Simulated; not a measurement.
# Sn8O16, r2SCAN +U: a self-consistent calculation at fixed positions

Program: an electronic-structure code (development build), plane waves with its own PAW datasets. The cell is a crystal's, with a point defect. It was generated, and needn't be a real material.

## Input

Lengths are in Å, energies in eV and positions fractional. Keys for the starting density, mixing and convergence are left out.

```yaml
crystal:
  lattice:
    - [4.81012003, 4.81012003, 0.0]
    - [-4.81012003, 4.81012003, 0.0]
    - [0.0, 0.0, 6.34935843]
  atoms:
    - { symbol: Sn, position: [0.0, 0.005715174, 0.007289762] }
    - { symbol: Sn, position: [0.0, 0.005715174, 0.492710238] }
    - { symbol: Sn, position: [0.5, 0.5, 0.0] }
    - { symbol: Sn, position: [0.5, 0.5, 0.5] }
    - { symbol: Sn, position: [0.5, 0.0, 0.25] }
    - { symbol: Sn, position: [0.5, 0.0, 0.75] }
    - { symbol: Sn, position: [0.0, 0.5, 0.25] }
    - { symbol: Sn, position: [0.0, 0.491114094, 0.75] }
    - { symbol: O, position: [0.304, 0.0, 0.0] }
    - { symbol: O, position: [0.304, 0.0, 0.5] }
    - { symbol: O, position: [0.804, 0.5, 0.0] }
    - { symbol: O, position: [0.804, 0.5, 0.5] }
    - { symbol: O, position: [0.696, 0.0, 0.0] }
    - { symbol: O, position: [0.696, 0.0, 0.5] }
    - { symbol: O, position: [0.196, 0.5, 0.0] }
    - { symbol: O, position: [0.196, 0.5, 0.5] }
    - { symbol: O, position: [0.5, 0.696, 0.25] }
    - { symbol: O, position: [0.5, 0.696, 0.75] }
    - { symbol: O, position: [0.0, 0.196, 0.25] }
    - { symbol: O, position: [0.0, 0.196, 0.75] }
    - { symbol: O, position: [0.5, 0.304, 0.25] }
    - { symbol: O, position: [0.5, 0.304, 0.75] }
    - { symbol: O, position: [0.0, 0.804, 0.25] }
    - { symbol: O, position: [0.0, 0.804, 0.75], spin: 1.0 }
kpoints:
  mp_grid: { grid: [3, 3, 3], shift: [0.0, 0.0, 0.5] }
magnetization:
  spin_polarized: true
scf:
  occupations: { method: fermi_dirac, width: 0.0518 }
hamiltonian:
  pseudopotentials: { kind: paw }
  xc: r2scan
  hubbard:
    projectors: all-electron-ortho-atomic
    sites: [{ species: O, l: p, u_eff: 5.77 }]
basis:
  ecutwfc: 500
total_charge: 1
```

## Result

- Free energy: -57385.5847 eV per cell, -2391.0660 eV per atom (its zero depends on the PAW datasets)
- Energy extrapolated to zero smearing: -57385.5847 eV per cell
- Valence electrons: 207
- k-points at the start of the run: 8
- Spin: collinear

Electrons near each atom are the smooth valence density's integral over a sphere (radii in Å: Sn 1.40, O 0.95). The spheres may overlap, only waves up to 11 Å⁻¹ are summed, and the values aren't ionic charges. The spin moments are the program's own, from other spheres that don't overlap.

| Atom | Electrons | Spin moment, μB |
|---|---|---|
| Sn 1 | 12.49 | 0.00 |
| Sn 2 | 12.49 | 0.00 |
| Sn 3 | 12.47 | 0.00 |
| Sn 4 | 12.47 | 0.00 |
| Sn 5 | 12.46 | 0.00 |
| Sn 6 | 12.48 | 0.00 |
| Sn 7 | 12.47 | 0.00 |
| Sn 8 | 12.50 | 0.00 |
| O 9 | 5.85 | 0.01 |
| O 10 | 5.85 | 0.01 |
| O 11 | 5.85 | 0.00 |
| O 12 | 5.85 | 0.00 |
| O 13 | 5.85 | 0.01 |
| O 14 | 5.85 | 0.01 |
| O 15 | 5.85 | 0.00 |
| O 16 | 5.85 | 0.00 |
| O 17 | 5.85 | 0.00 |
| O 18 | 5.86 | 0.00 |
| O 19 | 5.90 | 0.00 |
| O 20 | 5.87 | 0.00 |
| O 21 | 5.85 | 0.00 |
| O 22 | 5.85 | 0.00 |
| O 23 | 5.86 | 0.00 |
| O 24 | 5.55 | 0.86 |

Long-wave Fourier components of the smooth valence density, as its integral over the cell times exp(-iG·r), in electrons:

| h k l | d, Å | Re | Im |
|---|---|---|---|
| 0 1 0 | 6.803 | -0.13 | -1.76 |
| 1 0 0 | 6.803 | -0.33 | 0.00 |
| 0 0 1 | 6.349 | 0.00 | -1.36 |
| 1 1 0 | 4.810 | -0.10 | -1.62 |
| 1 -1 0 | 4.810 | -0.10 | 1.62 |
| 0 1 1 | 4.642 | 0.91 | -1.05 |
| 0 1 -1 | 4.642 | -0.91 | 1.05 |
| 1 0 1 | 4.642 | 0.00 | -1.27 |
| 1 0 -1 | 4.642 | 0.00 | 1.27 |
| 1 1 1 | 3.834 | 0.79 | -0.96 |
| 1 1 -1 | 3.834 | -0.79 | 0.96 |
| 1 -1 1 | 3.834 | -0.79 | -0.96 |
| 1 -1 -1 | 3.834 | 0.79 | 0.96 |
| 0 2 0 | 3.401 | 78.5 | -0.53 |

This state isn't known to be the ground state.
